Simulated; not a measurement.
# Cu4Nd4Mg2, PBE: a self-consistent calculation at fixed positions

Program: an electronic-structure code (development build), plane waves with its own PAW datasets. The cell matches entry 7222592 of the Crystallography Open Database, at 1.020 times its volume per atom.

## Input

Lengths are in Å, energies in eV and positions fractional. Keys for the starting density, mixing and convergence are left out.

```yaml
crystal:
  lattice:
    - [7.834293, 0.0, 0.0]
    - [0.0, 7.834293, 0.0]
    - [0.0, 0.0, 3.86571]
  atoms:
    - { symbol: Cu, position: [0.3783, 0.8783, 0.0] }
    - { symbol: Cu, position: [0.1217, 0.3783, 0.0] }
    - { symbol: Cu, position: [0.6217, 0.1217, 0.0] }
    - { symbol: Cu, position: [0.8783, 0.6217, 0.0] }
    - { symbol: Nd, position: [0.17225, 0.67225, 0.5] }
    - { symbol: Nd, position: [0.32775, 0.17225, 0.5] }
    - { symbol: Nd, position: [0.82775, 0.32775, 0.5] }
    - { symbol: Nd, position: [0.67225, 0.82775, 0.5] }
    - { symbol: Mg, position: [0.0, 0.0, 0.0] }
    - { symbol: Mg, position: [0.5, 0.5, 0.0] }
kpoints:
  mp_grid: { grid: [3, 3, 5], shift: [0.5, 0.5, 0.5] }
magnetization:
  spin_polarized: false
scf:
  occupations: { method: fermi_dirac }
  lower_state_search: "off"
hamiltonian:
  pseudopotentials: { kind: paw }
  xc: pbe
basis:
  ecutwfc: 420
```

## Result

- Free energy: -59667.6973 eV per cell, -5966.7697 eV per atom (its zero depends on the PAW datasets)
- Energy extrapolated to zero smearing: -59666.4556 eV per cell
- Valence electrons: 152
- k-points at the start of the run: 9
- Spin: not polarised

Electrons near each atom are the smooth valence density's integral over a sphere (radii in Å: Cu 1.40, Nd 1.40, Mg 1.40). The spheres may overlap, only waves up to 11 Å⁻¹ are summed, and the values aren't ionic charges.

| Atom | Electrons |
|---|---|
| Cu 1 | 18.49 |
| Cu 2 | 18.49 |
| Cu 3 | 18.49 |
| Cu 4 | 18.49 |
| Nd 5 | 11.50 |
| Nd 6 | 11.50 |
| Nd 7 | 11.50 |
| Nd 8 | 11.50 |
| Mg 9 | 8.90 |
| Mg 10 | 8.90 |

Long-wave Fourier components of the smooth valence density, as its integral over the cell times exp(-iG·r), in electrons:

| h k l | d, Å | Re | Im |
|---|---|---|---|
| 1 1 0 | 5.540 | -28.3 | 0.00 |
| 1 -1 0 | 5.540 | -28.3 | 0.00 |
| 0 2 0 | 3.917 | -0.76 | 0.00 |
| 2 0 0 | 3.917 | -0.76 | 0.00 |
| 0 0 1 | 3.866 | 45.9 | 0.00 |
| 1 2 0 | 3.504 | 20.3 | 0.00 |
| 1 -2 0 | 3.504 | -20.3 | 0.00 |
| 2 1 0 | 3.504 | -20.3 | 0.00 |
| 2 -1 0 | 3.504 | 20.3 | 0.00 |
| 1 1 1 | 3.170 | -10.4 | 0.00 |
| 1 1 -1 | 3.170 | -10.4 | 0.00 |
| 1 -1 1 | 3.170 | -10.4 | 0.00 |
| 1 -1 -1 | 3.170 | -10.4 | 0.00 |
| 2 2 0 | 2.770 | 21.1 | 0.00 |

This state isn't known to be the ground state.
